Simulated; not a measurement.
# K2NaF6Mo, r2SCAN with spin-orbit coupling: a self-consistent calculation at fixed positions

Program: an electronic-structure code (development build), plane waves with its own PAW datasets. The cell matches entry 1527543 of the Crystallography Open Database, at 0.997 times its volume per atom.

## Input

Lengths are in Å, energies in eV and positions fractional. Keys for the starting density, mixing and convergence are left out.

```yaml
crystal:
  lattice:
    - [0.0, 4.246147, 4.246147]
    - [4.246147, 0.0, 4.246147]
    - [4.246147, 4.246147, 0.0]
  atoms:
    - { symbol: K, position: [0.25, 0.25, 0.25] }
    - { symbol: K, position: [0.75, 0.75, 0.75] }
    - { symbol: Na, position: [0.5, 0.5, 0.5] }
    - { symbol: F, position: [0.76, 0.24, 0.24] }
    - { symbol: F, position: [0.24, 0.76, 0.24] }
    - { symbol: F, position: [0.24, 0.76, 0.76] }
    - { symbol: F, position: [0.76, 0.24, 0.76] }
    - { symbol: F, position: [0.24, 0.24, 0.76] }
    - { symbol: F, position: [0.76, 0.76, 0.24] }
    - { symbol: Mo, position: [0.0, 0.0, 0.0] }
kpoints:
  mp_grid: { grid: [4, 4, 4], shift: [0.0, 0.0, 0.0] }
magnetization:
  noncollinear: true
  spin_orbit: true
scf:
  occupations: { method: fermi_dirac }
hamiltonian:
  pseudopotentials: { kind: paw_fr }
  xc: r2scan
basis:
  ecutwfc: 500
```

## Result

- Free energy: -14402.5676 eV per cell, -1440.2568 eV per atom (its zero depends on the PAW datasets)
- Energy extrapolated to zero smearing: -14402.3800 eV per cell
- Valence electrons: 83
- k-points at the start of the run: 8
- Spin: spinor wavefunctions, with every site's spin moment under 0.01 μB

Electrons near each atom are the smooth valence density's integral over a sphere (radii in Å: K 1.40, Na 1.40, F 0.96, Mo 1.40). The spheres may overlap, only waves up to 11 Å⁻¹ are summed, and the values aren't ionic charges.

| Atom | Electrons |
|---|---|
| K 1 | 7.79 |
| K 2 | 7.79 |
| Na 3 | 8.58 |
| F 4 | 6.75 |
| F 5 | 6.75 |
| F 6 | 6.75 |
| F 7 | 6.75 |
| F 8 | 6.75 |
| F 9 | 6.75 |
| Mo 10 | 12.87 |

Long-wave Fourier components of the smooth valence density, as its integral over the cell times exp(-iG·r), in electrons:

| h k l | d, Å | Re | Im |
|---|---|---|---|
| 0 0 1 | 4.903 | 5.38 | 0.00 |
| 0 1 0 | 4.903 | 5.38 | 0.00 |
| 1 0 0 | 4.903 | 5.38 | 0.00 |
| 1 1 1 | 4.903 | 5.38 | 0.00 |
| 0 1 1 | 4.246 | 17.3 | 0.00 |
| 1 0 1 | 4.246 | 17.3 | 0.00 |
| 1 1 0 | 4.246 | 17.3 | 0.00 |
| 0 1 -1 | 3.002 | 13.5 | 0.00 |
| 1 0 -1 | 3.002 | 13.5 | 0.00 |
| 1 1 2 | 3.002 | 13.5 | 0.00 |
| 1 2 1 | 3.002 | 13.5 | 0.00 |
| 1 -1 0 | 3.002 | 13.5 | 0.00 |
| 2 1 1 | 3.002 | 13.5 | 0.00 |
| 0 1 2 | 2.561 | -0.40 | 0.00 |

A later search on this cell and these settings reached a state 194 meV per atom lower, so the state above isn't the ground state.
